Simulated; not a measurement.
# Gd2S4Rb2, a composed functional: a self-consistent calculation at fixed positions

Program: an electronic-structure code (development build), plane waves with its own PAW datasets. The cell matches entry 4030796 of the Crystallography Open Database, at 1.046 times its volume per atom.

## Input

Lengths are in Å, energies in eV and positions fractional. Keys for the starting density, mixing and convergence are left out.

```yaml
crystal:
  lattice:
    - [2.08623232, 1.20448192, 7.74934294]
    - [-4.17246464, 2.40896383, 15.49868589]
    - [0.0, -2.40897398, 7.74934294]
  atoms:
    - { symbol: Gd, position: [0.5, 0.25, 0.5] }
    - { symbol: Gd, position: [0.5, 0.75, 0.5] }
    - { symbol: S, position: [0.232, 0.116, 0.232] }
    - { symbol: S, position: [0.232, 0.616, 0.232] }
    - { symbol: S, position: [0.768, 0.384, 0.768] }
    - { symbol: S, position: [0.768, 0.884, 0.768] }
    - { symbol: Rb, position: [0.0, 0.0, 0.0] }
    - { symbol: Rb, position: [0.0, 0.5, 0.0] }
kpoints:
  mp_grid: { grid: [5, 3, 5], shift: [0.5, 0.5, 0.5] }
magnetization:
  spin_polarized: true
scf:
  occupations: { method: fermi_dirac, width: 0.0167 }
hamiltonian:
  pseudopotentials: { kind: paw }
  xc: { exchange: { rpbe: 0.84, slater: 0.16 }, correlation: pbe }
total_charge: 2
basis:
  ecutwfc: 420
```

## Result

- Free energy: -28709.3113 eV per cell, -3588.6639 eV per atom (its zero depends on the PAW datasets)
- Energy extrapolated to zero smearing: -28709.3090 eV per cell
- Valence electrons: 76
- k-points at the start of the run: 24
- Spin: collinear
- Total spin moment of the cell: about 12.0 μB

Electrons near each atom are the smooth valence density's integral over a sphere (radii in Å: Gd 1.40, S 1.32, Rb 1.40). The spheres may overlap, only waves up to 11 Å⁻¹ are summed, and the values aren't ionic charges. The spin moments are the program's own, from other spheres that don't overlap.

| Atom | Electrons | Spin moment, μB |
|---|---|---|
| Gd 1 | 15.50 | 6.90 |
| Gd 2 | 15.50 | 6.90 |
| S 3 | 5.16 | -0.40 |
| S 4 | 5.16 | -0.40 |
| S 5 | 5.16 | -0.40 |
| S 6 | 5.16 | -0.40 |
| Rb 7 | 7.43 | -0.01 |
| Rb 8 | 7.43 | -0.01 |

Long-wave Fourier components of the smooth valence density, as its integral over the cell times exp(-iG·r), in electrons:

| h k l | d, Å | Re | Im |
|---|---|---|---|
| 1 2 1 | 7.749 | -23.9 | 0.00 |
| 2 4 2 | 3.875 | 24.2 | 0.00 |
| 0 2 0 | 3.571 | -11.8 | 0.00 |
| 1 0 0 | 3.571 | -11.8 | 0.00 |
| 0 0 1 | 3.571 | -11.8 | 0.00 |
| 1 0 1 | 3.451 | 20.2 | 0.00 |
| 0 2 1 | 3.451 | 20.2 | 0.00 |
| 1 2 0 | 3.451 | 20.2 | 0.00 |
| 1 4 1 | 3.069 | 39.5 | 0.00 |
| 2 2 1 | 3.069 | 39.5 | 0.00 |
| 1 2 2 | 3.069 | 39.5 | 0.00 |
| 2 2 2 | 2.853 | -6.88 | 0.00 |
| 1 4 2 | 2.853 | -6.88 | 0.00 |
| 2 4 1 | 2.853 | -6.88 | 0.00 |

This state isn't known to be the ground state.
